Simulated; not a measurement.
# La2Bi2, r2SCAN: a self-consistent calculation at fixed positions

Program: an electronic-structure code (development build), plane waves with its own PAW datasets. The cell is a crystal's, with a point defect. It was generated, and needn't be a real material.

## Input

Lengths are in Å, energies in eV and positions fractional. Keys for the starting density, mixing and convergence are left out.

```yaml
crystal:
  lattice:
    - [4.098303, -0.006035, -4.137758]
    - [-0.009834, 4.048743, -0.0038]
    - [4.050389, -0.013634, 4.089843]
  atoms:
    - { symbol: La, position: [0.991571, 0.995664, 0.993664] }
    - { symbol: Bi, position: [0.501518, 0.036971, 0.496172] }
    - { symbol: La, position: [0.997748, 0.507569, 0.505157] }
    - { symbol: Bi, position: [0.487879, 0.515379, 0.988481] }
kpoints:
  mp_grid: { grid: [3, 5, 3], shift: [0.5, 0.0, 0.0] }
magnetization:
  spin_polarized: false
scf:
  occupations: { method: fermi_dirac, width: 0.0276 }
  lower_state_search: "off"
hamiltonian:
  pseudopotentials: { kind: paw }
  xc: r2scan
basis:
  ecutwfc: 500
```

## Result

- Free energy: -37353.6118 eV per cell, -9338.4030 eV per atom (its zero depends on the PAW datasets)
- Energy extrapolated to zero smearing: -37353.6053 eV per cell
- Valence electrons: 52
- k-points at the start of the run: 23
- Spin: not polarised

Electrons near each atom are the smooth valence density's integral over a sphere (radii in Å: La 1.40, Bi 1.40). The spheres may overlap, only waves up to 11 Å⁻¹ are summed, and the values aren't ionic charges.

| Atom | Electrons |
|---|---|
| La 1 | 8.24 |
| Bi 2 | 12.83 |
| La 3 | 8.24 |
| Bi 4 | 12.83 |

Long-wave Fourier components of the smooth valence density, as its integral over the cell times exp(-iG·r), in electrons:

| h k l | d, Å | Re | Im |
|---|---|---|---|
| 1 0 0 | 5.824 | -8.65 | -0.28 |
| 0 0 1 | 5.756 | -0.03 | 1.19 |
| 1 0 -1 | 4.114 | 0.00 | -0.61 |
| 1 0 1 | 4.074 | 0.09 | -0.70 |
| 0 1 0 | 4.049 | -0.22 | -0.93 |
| 1 -1 0 | 3.328 | 0.09 | -0.59 |
| 1 1 0 | 3.321 | 0.24 | 2.44 |
| 0 1 -1 | 3.319 | -7.98 | 3.59 |
| 0 1 1 | 3.304 | -8.23 | 1.96 |
| 2 0 0 | 2.912 | 22.7 | 1.52 |
| 1 1 -1 | 2.888 | 22.1 | -2.53 |
| 1 -1 -1 | 2.883 | 22.1 | 2.53 |
| 1 -1 1 | 2.879 | 21.8 | 4.01 |
| 0 0 2 | 2.878 | 22.4 | 1.52 |

This state isn't known to be the ground state.
